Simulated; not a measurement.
# Ga14Cs2, r2SCAN: a self-consistent calculation at fixed positions

Program: an electronic-structure code (development build), plane waves with its own PAW datasets. The cell is strained, with displaced atoms. It was generated, and needn't be a real material.

## Input

Lengths are in Å, energies in eV and positions fractional. Keys for the starting density, mixing and convergence are left out.

```yaml
crystal:
  lattice:
    - [6.533265, 0.011879, 0.103808]
    - [-3.256345, 5.630101, 0.043068]
    - [-3.111385, 2.033123, 9.352731]
  atoms:
    - { symbol: Ga, position: [0.445533, 0.540493, 0.38217] }
    - { symbol: Ga, position: [0.489192, 0.442144, 0.604184] }
    - { symbol: Ga, position: [0.240115, 0.841792, 0.209431] }
    - { symbol: Ga, position: [0.232676, 0.252204, 0.218269] }
    - { symbol: Ga, position: [0.815233, 0.79099, 0.237834] }
    - { symbol: Ga, position: [0.788342, 0.261924, 0.758907] }
    - { symbol: Ga, position: [0.213732, 0.218316, 0.753378] }
    - { symbol: Ga, position: [0.812926, 0.813594, 0.786241] }
    - { symbol: Ga, position: [0.782305, 0.180229, 0.058303] }
    - { symbol: Ga, position: [0.846104, 0.634083, 0.051875] }
    - { symbol: Ga, position: [0.395399, 0.168875, 0.030249] }
    - { symbol: Ga, position: [0.187366, 0.756489, 0.965642] }
    - { symbol: Ga, position: [0.61329, 0.829612, 0.958205] }
    - { symbol: Ga, position: [0.124456, 0.395413, 0.915927] }
    - { symbol: Cs, position: [0.818372, 0.212757, 0.419845] }
    - { symbol: Cs, position: [0.222626, 0.821092, 0.59374] }
kpoints:
  mp_grid: { grid: [3, 4, 2], shift: [0.0, 0.5, 0.0] }
magnetization:
  spin_polarized: false
scf:
  occupations: { method: fermi_dirac }
  lower_state_search: "off"
hamiltonian:
  pseudopotentials: { kind: paw }
  xc: r2scan
basis:
  ecutwfc: 500
```

## Result

- Free energy: -64434.5720 eV per cell, -4027.1607 eV per atom (its zero depends on the PAW datasets)
- Energy extrapolated to zero smearing: -64434.5323 eV per cell
- Valence electrons: 200
- k-points at the start of the run: 12
- Spin: not polarised

Electrons near each atom are the smooth valence density's integral over a sphere (radii in Å: Ga 1.40, Cs 1.40). The spheres may overlap, only waves up to 11 Å⁻¹ are summed, and the values aren't ionic charges.

| Atom | Electrons |
|---|---|
| Ga 1 | 12.32 |
| Ga 2 | 12.42 |
| Ga 3 | 12.26 |
| Ga 4 | 11.94 |
| Ga 5 | 12.10 |
| Ga 6 | 12.11 |
| Ga 7 | 12.20 |
| Ga 8 | 12.07 |
| Ga 9 | 12.25 |
| Ga 10 | 12.48 |
| Ga 11 | 12.34 |
| Ga 12 | 12.38 |
| Ga 13 | 12.35 |
| Ga 14 | 12.42 |
| Cs 15 | 6.73 |
| Cs 16 | 6.74 |

Long-wave Fourier components of the smooth valence density, as its integral over the cell times exp(-iG·r), in electrons:

| h k l | d, Å | Re | Im |
|---|---|---|---|
| 0 0 1 | 9.365 | 48.2 | 1.47 |
| 1 0 0 | 5.594 | 1.23 | -4.37 |
| 1 -1 -1 | 5.521 | -7.90 | -0.68 |
| 0 1 0 | 5.488 | -3.13 | -1.76 |
| 0 1 1 | 5.291 | 32.1 | 2.90 |
| 1 -1 0 | 5.256 | 21.4 | 0.55 |
| 1 0 -1 | 5.168 | 26.0 | 0.06 |
| 0 0 2 | 4.683 | -1.72 | -3.30 |
| 1 0 1 | 4.505 | 9.51 | 8.46 |
| 1 -1 -2 | 4.377 | 2.72 | -0.29 |
| 0 1 -1 | 4.324 | 0.87 | 11.5 |
| 0 1 2 | 4.048 | -19.1 | -0.82 |
| 1 -1 1 | 4.003 | -27.1 | -5.19 |
| 1 0 -2 | 3.901 | -16.5 | -1.46 |

This state isn't known to be the ground state.
